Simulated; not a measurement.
# BNiF6, PBE: a self-consistent calculation at fixed positions

Program: an electronic-structure code (development build), plane waves with its own PAW datasets. The cell is a known structure type with other elements put in, then strained and with its atoms displaced. It was generated, and needn't be a real material.

## Input

Lengths are in Å, energies in eV and positions fractional. Keys for the starting density, mixing and convergence are left out.

```yaml
crystal:
  lattice:
    - [2.410143, 4.165858, -0.022788]
    - [-2.410102, 4.165834, 0.021113]
    - [-2.449511, 1.387733, 4.339689]
  atoms:
    - { symbol: B, position: [0.493788, 0.009931, 0.483572] }
    - { symbol: Ni, position: [0.013717, 0.990237, 0.984951] }
    - { symbol: F, position: [0.240731, 0.099077, 0.784652] }
    - { symbol: F, position: [0.643022, 0.470427, 0.777101] }
    - { symbol: F, position: [0.888643, 0.864, 0.758529] }
    - { symbol: F, position: [0.762298, 0.876099, 0.239689] }
    - { symbol: F, position: [0.366217, 0.520348, 0.247597] }
    - { symbol: F, position: [0.143358, 0.103538, 0.249139] }
kpoints:
  mp_grid: { grid: [5, 5, 4], shift: [0.5, 0.0, 0.0] }
magnetization:
  spin_polarized: false
scf:
  occupations: { method: fermi_dirac }
  lower_state_search: "off"
hamiltonian:
  pseudopotentials: { kind: paw }
  xc: pbe
basis:
  ecutwfc: 420
```

## Result

- Free energy: -10838.9399 eV per cell, -1354.8675 eV per atom (its zero depends on the PAW datasets)
- Energy extrapolated to zero smearing: -10838.8850 eV per cell
- Valence electrons: 63
- k-points at the start of the run: 51
- Spin: not polarised

Electrons near each atom are the smooth valence density's integral over a sphere (radii in Å: B 1.15, Ni 1.38, F 0.96). The spheres may overlap, only waves up to 11 Å⁻¹ are summed, and the values aren't ionic charges.

| Atom | Electrons |
|---|---|
| B 1 | 2.02 |
| Ni 2 | 20.06 |
| F 3 | 6.78 |
| F 4 | 6.67 |
| F 5 | 6.68 |
| F 6 | 6.65 |
| F 7 | 6.70 |
| F 8 | 6.66 |

Long-wave Fourier components of the smooth valence density, as its integral over the cell times exp(-iG·r), in electrons:

| h k l | d, Å | Re | Im |
|---|---|---|---|
| 0 0 1 | 4.317 | 16.8 | 1.03 |
| 0 1 1 | 3.989 | 15.0 | 1.55 |
| 1 1 0 | 3.966 | 15.6 | -0.83 |
| 1 0 0 | 3.953 | 14.7 | -1.92 |
| 1 0 -1 | 3.533 | 20.4 | -3.65 |
| 1 1 1 | 3.503 | 20.3 | 0.65 |
| 0 1 0 | 3.483 | 21.0 | 2.02 |
| 0 1 2 | 2.578 | 9.28 | 1.95 |
| 1 1 -1 | 2.557 | 8.29 | -3.02 |
| 1 0 1 | 2.538 | 7.74 | 1.09 |
| 1 -1 -1 | 2.410 | -0.51 | -3.10 |
| 2 1 0 | 2.406 | -2.07 | -1.12 |
| 1 2 1 | 2.406 | 0.44 | 1.34 |
| 1 0 -2 | 2.217 | 8.41 | -2.28 |

This state isn't known to be the ground state.
